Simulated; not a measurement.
# F8Pd2Sr2, r2SCAN: a self-consistent calculation at fixed positions

Program: an electronic-structure code (development build), plane waves with its own PAW datasets. The cell is a known structure type with other elements put in, then strained and with its atoms displaced. It was generated, and needn't be a real material.

## Input

Lengths are in Å, energies in eV and positions fractional. Keys for the starting density, mixing and convergence are left out.

```yaml
crystal:
  lattice:
    - [0.024475, 5.351715, 0.128957]
    - [5.63167, 0.024475, -0.03002]
    - [2.860189, 2.550131, -5.668015]
  atoms:
    - { symbol: F, position: [0.221436, 0.325164, 0.826427] }
    - { symbol: F, position: [0.069758, 0.195055, 0.33585] }
    - { symbol: F, position: [0.946614, 0.85948, 0.818917] }
    - { symbol: F, position: [0.594423, 0.485192, 0.347498] }
    - { symbol: F, position: [0.504773, 0.902773, 0.686682] }
    - { symbol: F, position: [0.693263, 0.055803, 0.154471] }
    - { symbol: F, position: [0.806523, 0.410992, 0.673505] }
    - { symbol: F, position: [0.162332, 0.774287, 0.158101] }
    - { symbol: Pd, position: [0.00345, 0.016282, 0.987732] }
    - { symbol: Pd, position: [0.744487, 0.237884, 0.501779] }
    - { symbol: Sr, position: [0.510057, 0.491666, 0.991261] }
    - { symbol: Sr, position: [0.245428, 0.747592, 0.50321] }
kpoints:
  mp_grid: { grid: [4, 4, 3], shift: [0.5, 0.5, 0.5] }
magnetization:
  spin_polarized: false
scf:
  occupations: { method: fermi_dirac }
  lower_state_search: "off"
hamiltonian:
  pseudopotentials: { kind: paw }
  xc: r2scan
basis:
  ecutwfc: 500
```

## Result

- Free energy: -27558.5496 eV per cell, -2296.5458 eV per atom (its zero depends on the PAW datasets)
- Energy extrapolated to zero smearing: -27558.3194 eV per cell
- Valence electrons: 112
- k-points at the start of the run: 24
- Spin: not polarised

Electrons near each atom are the smooth valence density's integral over a sphere (radii in Å: F 0.96, Pd 1.40, Sr 1.40). The spheres may overlap, only waves up to 11 Å⁻¹ are summed, and the values aren't ionic charges.

| Atom | Electrons |
|---|---|
| F 1 | 6.89 |
| F 2 | 6.85 |
| F 3 | 6.83 |
| F 4 | 6.88 |
| F 5 | 6.81 |
| F 6 | 6.90 |
| F 7 | 6.80 |
| F 8 | 6.84 |
| Pd 9 | 19.04 |
| Pd 10 | 18.52 |
| Sr 11 | 8.02 |
| Sr 12 | 8.02 |

Long-wave Fourier components of the smooth valence density, as the integral over the cell of the density times exp(-iG·r), in electrons:

| h k l | d, Å | Re | Im |
|---|---|---|---|
| 0 0 1 | 5.712 | 0.24 | 3.73 |
| 0 1 1 | 5.074 | 12.4 | 10.8 |
| 0 1 0 | 5.029 | 12.7 | -12.8 |
| 1 0 0 | 4.935 | 12.3 | 11.5 |
| 1 0 1 | 4.755 | 12.4 | -11.3 |
| 1 1 1 | 3.896 | 0.98 | -0.49 |
| 1 -1 0 | 3.860 | 0.57 | 2.50 |
| 1 -1 -1 | 3.263 | 33.1 | 0.24 |
| 1 1 0 | 3.260 | 37.1 | -2.24 |
| 1 1 2 | 3.178 | 37.5 | 2.53 |
| 1 0 -1 | 3.175 | 12.7 | -13.0 |
| 0 1 2 | 3.171 | 14.4 | -14.7 |
| 0 1 -1 | 3.138 | 14.2 | 10.7 |
| 1 -1 1 | 3.137 | 33.1 | 1.82 |

This state isn't known to be the ground state.
